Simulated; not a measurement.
# CaGe2Rh2, LDA: a self-consistent calculation at fixed positions

Program: an electronic-structure code (development build), plane waves with its own PAW datasets. The cell is a known structure type with other elements put in, then strained and with its atoms displaced. It was generated, and needn't be a real material.

## Input

Lengths are in Å, energies in eV and positions fractional. Keys for the starting density, mixing and convergence are left out.

```yaml
crystal:
  lattice:
    - [-0.022733, 4.076719, -0.02043]
    - [4.10782, -0.022733, -0.002572]
    - [2.045743, 2.052404, -5.119224]
  atoms:
    - { symbol: Ca, position: [0.973635, 0.958796, 0.078156] }
    - { symbol: Ge, position: [0.377326, 0.365781, 0.241971] }
    - { symbol: Ge, position: [0.61369, 0.587693, 0.722735] }
    - { symbol: Rh, position: [0.721414, 0.227299, 0.540575] }
    - { symbol: Rh, position: [0.275132, 0.70528, 0.514053] }
kpoints:
  mp_grid: { grid: [5, 5, 4], shift: [0.5, 0.5, 0.0] }
magnetization:
  spin_polarized: false
scf:
  occupations: { method: fermi_dirac }
  lower_state_search: "off"
hamiltonian:
  pseudopotentials: { kind: paw }
  xc: lda
basis:
  ecutwfc: 420
```

## Result

- Free energy: -22763.7687 eV per cell, -4552.7537 eV per atom (its zero depends on the PAW datasets)
- Energy extrapolated to zero smearing: -22763.7358 eV per cell
- Valence electrons: 72
- k-points at the start of the run: 51
- Spin: not polarised

Electrons near each atom are the smooth valence density's integral over a sphere (radii in Å: Ca 1.40, Ge 1.40, Rh 1.40). The spheres may overlap, only waves up to 11 Å⁻¹ are summed, and the values aren't ionic charges.

| Atom | Electrons |
|---|---|
| Ca 1 | 8.58 |
| Ge 2 | 13.32 |
| Ge 3 | 14.21 |
| Rh 4 | 16.74 |
| Rh 5 | 16.74 |

Long-wave Fourier components of the smooth valence density, as its integral over the cell times exp(-iG·r), in electrons:

| h k l | d, Å | Re | Im |
|---|---|---|---|
| 0 0 1 | 5.107 | -22.8 | 1.03 |
| 0 1 1 | 3.813 | -2.12 | -4.68 |
| 0 1 0 | 3.809 | -11.8 | -1.11 |
| 1 0 1 | 3.799 | -5.11 | -4.39 |
| 1 0 0 | 3.773 | -13.7 | 0.59 |
| 1 -1 0 | 2.910 | 4.41 | 1.32 |
| 1 1 1 | 2.877 | 2.51 | 3.88 |
| 1 0 2 | 2.626 | 17.4 | 0.01 |
| 0 1 2 | 2.623 | 13.2 | 2.70 |
| 0 1 -1 | 2.620 | 15.6 | 3.71 |
| 1 0 -1 | 2.600 | 21.2 | 2.77 |
| 0 0 2 | 2.554 | 2.54 | -13.9 |
| 1 -1 1 | 2.535 | 20.5 | -9.18 |
| 1 -1 -1 | 2.522 | 19.7 | 1.74 |

This state isn't known to be the ground state.
